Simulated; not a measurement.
# Mn2ErSi2, HSE06: a self-consistent calculation at fixed positions

Program: an electronic-structure code (development build), plane waves with its own PAW datasets. The cell is a known structure type with other elements put in, at an estimated volume. It was generated, and needn't be a real material.

## Input

Lengths are in Å, energies in eV and positions fractional. Keys for the starting density, mixing and convergence are left out.

```yaml
crystal:
  lattice:
    - [0.0, 3.871799, 0.0]
    - [3.871799, 0.0, 0.0]
    - [1.9359, 1.9359, -5.161081]
  atoms:
    - { symbol: Mn, position: [0.75, 0.25, 0.5] }
    - { symbol: Mn, position: [0.25, 0.75, 0.5] }
    - { symbol: Er, position: [0.0, 0.0, 0.0] }
    - { symbol: Si, position: [0.375, 0.375, 0.25] }
    - { symbol: Si, position: [0.625, 0.625, 0.75] }
kpoints:
  mp_grid: { grid: [3, 3, 2], shift: [0, 0, 0] }
magnetization:
  spin_polarized: false
scf:
  occupations: { method: methfessel_paxton, width: 0.0303 }
hamiltonian:
  pseudopotentials: { kind: paw }
  xc: hse06
basis:
  ecutwfc: 420
```

## Result

The hybrid ran on the mesh above. Its free energy and density were then corrected to a 5×5×4 mesh, by adding the change that a PBE run showed between the two meshes.

- Free energy: -21150.7851 eV per cell, -4230.1570 eV per atom (its zero depends on the PAW datasets)
- Valence electrons: 60
- k-points at the start of the run: 8
- Spin: not polarised

Electrons near each atom are the smooth valence density's integral over a sphere (radii in Å: Mn 1.40, Er 1.40, Si 1.40). The spheres may overlap, only waves up to 11 Å⁻¹ are summed, and the values aren't ionic charges.

| Atom | Electrons |
|---|---|
| Mn 1 | 14.97 |
| Mn 2 | 14.97 |
| Er 3 | 20.11 |
| Si 4 | 3.88 |
| Si 5 | 3.88 |

Long-wave Fourier components of the smooth valence density, as its integral over the cell times exp(-iG·r), in electrons:

| h k l | d, Å | Re | Im |
|---|---|---|---|
| 0 0 1 | 5.161 | -7.66 | 0.00 |
| 0 1 0 | 3.625 | 13.9 | 0.00 |
| 1 0 0 | 3.625 | 13.9 | 0.00 |
| 0 1 1 | 3.625 | 13.9 | 0.00 |
| 1 0 1 | 3.625 | 13.9 | 0.00 |
| 1 1 1 | 2.738 | -4.16 | 0.00 |
| 1 -1 0 | 2.738 | -4.16 | 0.00 |
| 0 0 2 | 2.580 | 30.5 | 0.00 |
| 0 1 2 | 2.572 | 14.0 | 0.00 |
| 0 1 -1 | 2.572 | 14.0 | 0.00 |
| 1 0 2 | 2.572 | 14.0 | 0.00 |
| 1 0 -1 | 2.572 | 14.0 | 0.00 |
| 1 1 0 | 2.419 | 30.2 | 0.00 |
| 1 1 2 | 2.419 | 30.2 | 0.00 |

This state isn't known to be the ground state.
